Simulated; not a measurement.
# CsF6Nb, r2SCAN: a self-consistent calculation at fixed positions

Program: an electronic-structure code (development build), plane waves with its own PAW datasets. The cell matches entry 1535197 of the Crystallography Open Database, at 1.042 times its volume per atom.

## Input

Lengths are in Å, energies in eV and positions fractional. Keys for the starting density, mixing and convergence are left out.

```yaml
crystal:
  lattice:
    - [3.987553, 2.302216, 2.758408]
    - [-3.987553, 2.302216, 2.758408]
    - [0.0, -4.604433, 2.758408]
  atoms:
    - { symbol: Cs, position: [0.0, 0.0, 0.0] }
    - { symbol: F, position: [0.208, 0.5809, 0.3068] }
    - { symbol: F, position: [0.3068, 0.208, 0.5809] }
    - { symbol: F, position: [0.5809, 0.3068, 0.208] }
    - { symbol: F, position: [0.792, 0.4191, 0.6932] }
    - { symbol: F, position: [0.6932, 0.792, 0.4191] }
    - { symbol: F, position: [0.4191, 0.6932, 0.792] }
    - { symbol: Nb, position: [0.5, 0.5, 0.5] }
kpoints:
  mp_grid: { grid: [4, 4, 4], shift: [0.0, 0.0, 0.0] }
magnetization:
  spin_polarized: false
scf:
  occupations: { method: fermi_dirac }
  lower_state_search: "off"
hamiltonian:
  pseudopotentials: { kind: paw }
  xc: r2scan
basis:
  ecutwfc: 500
```

## Result

- Free energy: -15118.0970 eV per cell, -1889.7621 eV per atom (its zero depends on the PAW datasets)
- Energy extrapolated to zero smearing: -15118.0970 eV per cell
- Valence electrons: 64
- k-points at the start of the run: 14
- Spin: not polarised

Electrons near each atom are the smooth valence density's integral over a sphere (radii in Å: Cs 1.40, F 0.96, Nb 1.40). The spheres may overlap, only waves up to 11 Å⁻¹ are summed, and the values aren't ionic charges.

| Atom | Electrons |
|---|---|
| Cs 1 | 6.67 |
| F 2 | 6.76 |
| F 3 | 6.76 |
| F 4 | 6.76 |
| F 5 | 6.76 |
| F 6 | 6.76 |
| F 7 | 6.76 |
| Nb 8 | 12.31 |

Long-wave Fourier components of the smooth valence density, as its integral over the cell times exp(-iG·r), in electrons:

| h k l | d, Å | Re | Im |
|---|---|---|---|
| 0 0 1 | 5.303 | -16.3 | 0.00 |
| 0 1 0 | 5.303 | -16.3 | 0.00 |
| 1 0 0 | 5.303 | -16.3 | 0.00 |
| 0 1 -1 | 3.988 | 12.5 | 0.00 |
| 1 0 -1 | 3.988 | 12.5 | 0.00 |
| 1 -1 0 | 3.988 | 12.5 | 0.00 |
| 0 1 1 | 3.549 | 11.7 | 0.00 |
| 1 0 1 | 3.549 | 11.7 | 0.00 |
| 1 1 0 | 3.549 | 11.7 | 0.00 |
| 1 1 -1 | 3.187 | -9.25 | 0.00 |
| 1 -1 1 | 3.187 | -9.25 | 0.00 |
| 1 -1 -1 | 3.187 | -9.25 | 0.00 |
| 1 1 1 | 2.758 | 22.4 | 0.00 |
| 0 0 2 | 2.651 | -3.24 | 0.00 |

This state isn't known to be the ground state.
